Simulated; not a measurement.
# La2Co2Mg4, HSE06: a self-consistent calculation at fixed positions

Program: an electronic-structure code (development build), plane waves with its own PAW datasets. The cell is a known structure type with other elements put in, then strained and with its atoms displaced. It was generated, and needn't be a real material.

## Input

Lengths are in Å, energies in eV and positions fractional. Keys for the starting density, mixing and convergence are left out.

```yaml
crystal:
  lattice:
    - [4.381132, -0.019588, 0.019831]
    - [2.21444, -5.125511, 0.020281]
    - [-0.039224, 0.016821, -8.536015]
  atoms:
    - { symbol: La, position: [0.46881, 0.10339, 0.732615] }
    - { symbol: La, position: [0.575238, 0.868565, 0.243904] }
    - { symbol: Co, position: [0.712391, 0.547017, 0.742389] }
    - { symbol: Co, position: [0.261615, 0.462411, 0.256319] }
    - { symbol: Mg, position: [0.158337, 0.693761, 0.942019] }
    - { symbol: Mg, position: [0.847692, 0.298321, 0.455892] }
    - { symbol: Mg, position: [0.846941, 0.304203, 0.069134] }
    - { symbol: Mg, position: [0.15874, 0.660366, 0.541897] }
kpoints:
  mp_grid: { grid: [3, 2, 1], shift: [0, 0, 0] }
magnetization:
  spin_polarized: false
scf:
  occupations: { method: fermi_dirac }
hamiltonian:
  pseudopotentials: { kind: paw }
  xc: hse06
basis:
  ecutwfc: 420
```

## Result

The hybrid ran on the mesh above. Its free energy and density were then corrected to a 5×4×2 mesh, by adding the change that a PBE run showed between the two meshes.

- Free energy: -30452.2011 eV per cell, -3806.5251 eV per atom (its zero depends on the PAW datasets)
- Valence electrons: 96
- k-points at the start of the run: 4
- Spin: not polarised

Electrons near each atom are the smooth valence density's integral over a sphere (radii in Å: La 1.40, Co 1.39, Mg 1.40). The spheres may overlap, only waves up to 11 Å⁻¹ are summed, and the values aren't ionic charges.

| Atom | Electrons |
|---|---|
| La 1 | 8.16 |
| La 2 | 8.17 |
| Co 3 | 16.47 |
| Co 4 | 16.50 |
| Mg 5 | 8.89 |
| Mg 6 | 8.95 |
| Mg 7 | 8.91 |
| Mg 8 | 8.99 |

Long-wave Fourier components of the smooth valence density, as its integral over the cell times exp(-iG·r), in electrons:

| h k l | d, Å | Re | Im |
|---|---|---|---|
| 0 0 1 | 8.536 | -2.93 | -0.79 |
| 0 1 0 | 5.115 | -31.8 | 0.90 |
| 0 1 -1 | 4.396 | 11.4 | 0.91 |
| 0 1 1 | 4.380 | -6.73 | 2.23 |
| 0 0 2 | 4.268 | -16.3 | -2.71 |
| 1 1 0 | 4.040 | 3.55 | 1.21 |
| 1 0 0 | 4.014 | 2.40 | 0.83 |
| 1 1 -1 | 3.666 | -13.9 | -1.98 |
| 1 0 -1 | 3.642 | 15.7 | 3.18 |
| 1 1 1 | 3.638 | 16.2 | 0.01 |
| 1 0 1 | 3.623 | -15.3 | -3.20 |
| 0 1 -2 | 3.284 | 12.9 | -1.55 |
| 0 1 2 | 3.271 | 7.32 | -1.13 |
| 1 1 -2 | 2.949 | 25.6 | -0.24 |

This state isn't known to be the ground state.
